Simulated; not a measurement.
# Mn4In4N4, PBE with on-site exact exchange: a self-consistent calculation at fixed positions

Program: an electronic-structure code (development build), plane waves with its own PAW datasets. The cell is a known structure type with other elements put in, at an estimated volume. It was generated, and needn't be a real material.

## Input

Lengths are in Å, energies in eV and positions fractional. Keys for the starting density, mixing and convergence are left out.

```yaml
crystal:
  lattice:
    - [1.56657476, 2.71338424, 0.0]
    - [-3.13314953, 5.42676849, 0.0]
    - [0.0, 0.0, 10.2461896]
  symmetry: { detect: false, time_reversal: true }
  atoms:
    - { symbol: Mn, position: [0.0, 0.0, 4.0e-05], spin: 4.5 }
    - { symbol: Mn, position: [0.0, 0.5, 4.0e-05], spin: 4.5 }
    - { symbol: Mn, position: [0.0, 0.0, 0.50004], spin: 4.5 }
    - { symbol: Mn, position: [0.0, 0.5, 0.50004], spin: 4.5 }
    - { symbol: In, position: [0.3333, 0.1667, 0.2466] }
    - { symbol: In, position: [0.3333, 0.6667, 0.2466] }
    - { symbol: In, position: [0.6666, 0.33335, 0.7466] }
    - { symbol: In, position: [0.6666, 0.83335, 0.7466] }
    - { symbol: "N", position: [0.6667, 0.3333, 0.098] }
    - { symbol: "N", position: [0.6667, 0.8333, 0.098] }
    - { symbol: "N", position: [0.3334, 0.16665, 0.598] }
    - { symbol: "N", position: [0.3334, 0.66665, 0.598] }
kpoints:
  mp_grid: { grid: [7, 4, 2], shift: [0.5, 0.0, 0.0] }
magnetization:
  spin_polarized: true
scf:
  occupations: { method: fermi_dirac }
  lower_state_search: standard
hamiltonian:
  pseudopotentials: { kind: paw }
  xc: pbe
  hubbard:
    projectors: all-electron-ortho-atomic
    sites: [{ species: Mn, l: d, exx: { coeff: 0.31 } }]
basis:
  ecutwfc: 420
```

## Result

- Free energy: -39490.2484 eV per cell, -3290.8540 eV per atom (its zero depends on the PAW datasets)
- Energy extrapolated to zero smearing: -39490.2281 eV per cell
- Valence electrons: 132
- k-points at the start of the run: 30
- Spin: collinear
- Total spin moment of the cell: about 0.0 μB

Electrons near each atom are the smooth valence density's integral over a sphere (radii in Å: Mn 1.40, In 1.40, N 1.02). The spheres may overlap, only waves up to 11 Å⁻¹ are summed, and the values aren't ionic charges. The spin moments are the program's own, from other spheres that don't overlap.

| Atom | Electrons | Spin moment, μB |
|---|---|---|
| Mn 1 | 14.36 | 3.90 |
| Mn 2 | 14.36 | -3.90 |
| Mn 3 | 14.36 | -3.90 |
| Mn 4 | 14.36 | 3.90 |
| In 5 | 11.57 | -0.01 |
| In 6 | 11.57 | 0.01 |
| In 7 | 11.57 | -0.01 |
| In 8 | 11.57 | 0.01 |
| N 9 | 4.93 | -0.02 |
| N 10 | 4.93 | 0.02 |
| N 11 | 4.93 | -0.02 |
| N 12 | 4.93 | 0.02 |

Long-wave Fourier components of the smooth valence density, as its integral over the cell times exp(-iG·r), in electrons:

| h k l | d, Å | Re | Im |
|---|---|---|---|
| 0 0 2 | 5.123 | 15.7 | -18.5 |
| 0 2 0 | 2.713 | 18.5 | 0.00 |
| 1 0 0 | 2.713 | 18.6 | 0.00 |
| 1 2 0 | 2.713 | 18.6 | 0.00 |
| 0 2 1 | 2.623 | -16.9 | 8.30 |
| 0 2 -1 | 2.623 | 16.9 | 8.28 |
| 1 0 1 | 2.623 | -16.9 | 8.28 |
| 1 0 -1 | 2.623 | 16.9 | 8.29 |
| 1 2 1 | 2.623 | 16.9 | -8.28 |
| 1 2 -1 | 2.623 | -16.9 | -8.28 |
| 0 0 4 | 2.562 | 53.4 | -5.89 |
| 0 2 2 | 2.398 | 45.5 | 5.64 |
| 0 2 -2 | 2.398 | 45.5 | -5.66 |
| 1 0 2 | 2.398 | 45.5 | 5.66 |

This state isn't known to be the ground state.
